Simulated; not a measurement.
# Zn4Sc4, a composed functional: a self-consistent calculation at fixed positions

Program: an electronic-structure code (development build), plane waves with its own PAW datasets. The cell is strained, with displaced atoms. It was generated, and needn't be a real material.

## Input

Lengths are in Å, energies in eV and positions fractional. Keys for the starting density, mixing and convergence are left out.

```yaml
crystal:
  lattice:
    - [6.833716, 3.470824, -0.136743]
    - [0.03194, 6.877768, -0.090053]
    - [-0.045858, -0.045026, 3.411547]
  atoms:
    - { symbol: Zn, position: [0.234206, 0.135313, 0.539176] }
    - { symbol: Zn, position: [0.256535, 0.614445, 0.426488] }
    - { symbol: Zn, position: [0.745562, 0.374521, 0.480348] }
    - { symbol: Zn, position: [0.768506, 0.855166, 0.491416] }
    - { symbol: Sc, position: [0.988979, 0.979466, 0.920314] }
    - { symbol: Sc, position: [0.013313, 0.501483, 0.016909] }
    - { symbol: Sc, position: [0.517638, 0.209122, 0.013058] }
    - { symbol: Sc, position: [0.497067, 0.753347, 0.984565] }
kpoints:
  mp_grid: { grid: [3, 3, 5], shift: [0.5, 0.0, 0.0] }
magnetization:
  spin_polarized: false
scf:
  occupations: { method: fermi_dirac }
  lower_state_search: "off"
hamiltonian:
  pseudopotentials: { kind: paw }
  xc: { exchange: r2scan, correlation: pbe }
basis:
  ecutwfc: 500
```

## Result

- Free energy: -21864.4636 eV per cell, -2733.0579 eV per atom (its zero depends on the PAW datasets)
- Energy extrapolated to zero smearing: -21864.3645 eV per cell
- Valence electrons: 92
- k-points at the start of the run: 23
- Spin: not polarised

Electrons near each atom are the smooth valence density's integral over a sphere (radii in Å: Zn 1.40, Sc 1.40). The spheres may overlap, only waves up to 11 Å⁻¹ are summed, and the values aren't ionic charges.

| Atom | Electrons |
|---|---|
| Zn 1 | 11.24 |
| Zn 2 | 11.26 |
| Zn 3 | 11.20 |
| Zn 4 | 11.40 |
| Sc 5 | 9.40 |
| Sc 6 | 9.40 |
| Sc 7 | 9.36 |
| Sc 8 | 9.34 |

Long-wave Fourier components of the smooth valence density, as its integral over the cell times exp(-iG·r), in electrons:

| h k l | d, Å | Re | Im |
|---|---|---|---|
| 1 0 0 | 6.816 | 1.64 | 0.74 |
| 1 1 0 | 6.161 | -1.29 | 2.74 |
| 0 1 0 | 6.117 | 0.49 | 1.46 |
| 2 1 0 | 3.806 | -2.07 | 3.43 |
| 1 -1 0 | 3.776 | 0.36 | 0.51 |
| 1 2 0 | 3.438 | -9.46 | 2.04 |
| 0 0 1 | 3.410 | -8.30 | -0.75 |
| 2 0 0 | 3.408 | -8.51 | -0.93 |
| 1 0 -1 | 3.083 | -1.59 | -3.28 |
| 2 2 0 | 3.080 | -0.69 | -0.55 |
| 0 2 0 | 3.059 | -1.51 | -1.47 |
| 1 1 -1 | 3.029 | -5.92 | 2.75 |
| 1 0 1 | 3.017 | -2.41 | 1.97 |
| 0 1 -1 | 2.993 | -0.25 | -6.79 |

This state isn't known to be the ground state.
